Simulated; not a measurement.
# Bi2Er2, PBE +U: a self-consistent calculation at fixed positions

Program: an electronic-structure code (development build), plane waves with its own PAW datasets. The cell matches entry 1539423 of the Crystallography Open Database, at 0.990 times its volume per atom.

## Input

Lengths are in Å, energies in eV and positions fractional. Keys for the starting density, mixing and convergence are left out.

```yaml
crystal:
  lattice:
    - [3.08260651, 3.08260651, 6.16521302]
    - [-3.08260651, 3.08260651, 0.0]
    - [3.08260651, 3.08260651, 0.0]
  atoms:
    - { symbol: Bi, position: [0.0, 0.0, 0.0] }
    - { symbol: Bi, position: [0.5, 0.5, 0.0] }
    - { symbol: Er, position: [0.0, 0.5, 0.5], spin: 3.0 }
    - { symbol: Er, position: [0.5, 0.0, 0.5], spin: 3.0 }
kpoints:
  mp_grid: { grid: [3, 4, 5], shift: [0.5, 0.0, 0.5] }
magnetization:
  spin_polarized: true
scf:
  occupations: { method: methfessel_paxton, width: 0.1608 }
hamiltonian:
  pseudopotentials: { kind: paw }
  xc: pbe
  hubbard:
    projectors: all-electron-ortho-atomic
    sites: [{ species: Er, l: f, u: 8.1, j: 0.9 }]
basis:
  ecutwfc: 420
```

## Result

- Free energy: -48971.6825 eV per cell, -12242.9206 eV per atom (its zero depends on the PAW datasets)
- Energy extrapolated to zero smearing: -48971.6824 eV per cell
- Valence electrons: 74
- k-points at the start of the run: 24
- Spin: collinear
- Total spin moment of the cell: about 6.0 μB

Electrons near each atom are the smooth valence density's integral over a sphere (radii in Å: Bi 1.40, Er 1.40). The spheres may overlap, only waves up to 11 Å⁻¹ are summed, and the values aren't ionic charges. The spin moments are the program's own, from other spheres that don't overlap.

| Atom | Electrons | Spin moment, μB |
|---|---|---|
| Bi 1 | 13.14 | -0.03 |
| Bi 2 | 13.14 | -0.03 |
| Er 3 | 19.80 | 3.03 |
| Er 4 | 19.80 | 3.03 |

Long-wave Fourier components of the smooth valence density, as its integral over the cell times exp(-iG·r), in electrons:

| h k l | d, Å | Re | Im |
|---|---|---|---|
| 0 0 1 | 3.559 | -12.9 | 0.00 |
| 1 1 0 | 3.559 | -12.9 | 0.00 |
| 1 -1 0 | 3.559 | -12.9 | 0.00 |
| 2 0 1 | 3.559 | -12.9 | 0.00 |
| 1 1 1 | 3.083 | 45.4 | 0.00 |
| 1 -1 1 | 3.083 | 45.4 | 0.00 |
| 2 0 0 | 3.083 | 45.4 | 0.00 |
| 0 2 0 | 2.180 | 32.2 | 0.00 |
| 1 1 -1 | 2.180 | 32.2 | 0.00 |
| 1 -1 -1 | 2.180 | 32.2 | 0.00 |
| 2 0 2 | 2.180 | 32.2 | 0.00 |
| 3 1 1 | 2.180 | 32.2 | 0.00 |
| 3 -1 1 | 2.180 | 32.2 | 0.00 |
| 0 2 1 | 1.859 | -11.1 | 0.00 |

This state isn't known to be the ground state. An open f shell has many self-consistent states, and a run often ends in a higher one.
